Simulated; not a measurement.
# H12B4, PBE: a self-consistent calculation at fixed positions

Program: an electronic-structure code (development build), plane waves with its own PAW datasets. The cell is strained, with displaced atoms. It was generated, and needn't be a real material.

## Input

Lengths are in Å, energies in eV and positions fractional. Keys for the starting density, mixing and convergence are left out.

```yaml
crystal:
  lattice:
    - [4.475882, -0.028487, 0.07121]
    - [-0.042047, 6.458511, -0.271066]
    - [-1.466324, -0.221278, 5.550055]
  atoms:
    - { symbol: H, position: [0.240372, 0.496227, 0.808069] }
    - { symbol: H, position: [0.295889, 0.019685, 0.722408] }
    - { symbol: H, position: [0.762785, 0.480412, 0.176329] }
    - { symbol: H, position: [0.745013, 0.974504, 0.329463] }
    - { symbol: H, position: [0.129943, 0.383486, 0.460421] }
    - { symbol: H, position: [0.374755, 0.860523, 0.031928] }
    - { symbol: H, position: [0.900233, 0.624248, 0.54271] }
    - { symbol: H, position: [0.636993, 0.111722, 0.975604] }
    - { symbol: H, position: [0.783426, 0.360669, 0.671886] }
    - { symbol: H, position: [0.709216, 0.869952, 0.816492] }
    - { symbol: H, position: [0.21641, 0.637907, 0.341598] }
    - { symbol: H, position: [0.298875, 0.153559, 0.179091] }
    - { symbol: B, position: [0.961286, 0.454549, 0.620465] }
    - { symbol: B, position: [0.471109, 0.968859, 0.848464] }
    - { symbol: B, position: [0.99179, 0.52316, 0.36049] }
    - { symbol: B, position: [0.519901, 0.053129, 0.153992] }
kpoints:
  mp_grid: { grid: [4, 3, 3], shift: [0.0, 0.5, 0.5] }
magnetization:
  spin_polarized: false
scf:
  occupations: { method: fermi_dirac }
  lower_state_search: "off"
hamiltonian:
  pseudopotentials: { kind: paw }
  xc: pbe
basis:
  ecutwfc: 420
```

## Result

- Free energy: -812.2415 eV per cell, -50.7651 eV per atom (its zero depends on the PAW datasets)
- Energy extrapolated to zero smearing: -812.2415 eV per cell
- Valence electrons: 24
- k-points at the start of the run: 19
- Spin: not polarised

Electrons near each atom are the smooth valence density's integral over a sphere (radii in Å: H 0.66, B 1.15). The spheres may overlap, only waves up to 11 Å⁻¹ are summed, and the values aren't ionic charges.

| Atom | Electrons |
|---|---|
| H 1 | 0.64 |
| H 2 | 0.95 |
| H 3 | 0.71 |
| H 4 | 0.66 |
| H 5 | 0.81 |
| H 6 | 0.68 |
| H 7 | 0.81 |
| H 8 | 0.81 |
| H 9 | 0.86 |
| H 10 | 0.72 |
| H 11 | 0.73 |
| H 12 | 0.77 |
| B 13 | 3.56 |
| B 14 | 3.62 |
| B 15 | 3.56 |
| B 16 | 3.22 |

Long-wave Fourier components of the smooth valence density, as its integral over the cell times exp(-iG·r), in electrons:

| h k l | d, Å | Re | Im |
|---|---|---|---|
| 0 1 0 | 6.441 | -0.17 | -0.71 |
| 0 0 1 | 5.558 | -0.49 | -0.03 |
| 0 1 -1 | 4.392 | 7.21 | -0.43 |
| 1 0 0 | 4.344 | -0.19 | 0.42 |
| 0 1 1 | 4.045 | 6.34 | 0.38 |
| 1 0 -1 | 3.911 | -6.92 | -0.14 |
| 1 -1 0 | 3.658 | -9.32 | -0.35 |
| 1 1 0 | 3.547 | -8.71 | -0.23 |
| 1 1 -1 | 3.386 | -1.42 | 0.12 |
| 1 -1 -1 | 3.301 | 1.08 | -0.06 |
| 0 2 0 | 3.221 | 7.99 | 0.33 |
| 1 0 1 | 3.081 | -5.42 | -0.62 |
| 0 2 -1 | 2.893 | 2.96 | -0.66 |
| 1 -1 1 | 2.858 | -0.44 | -0.30 |

This state isn't known to be the ground state.
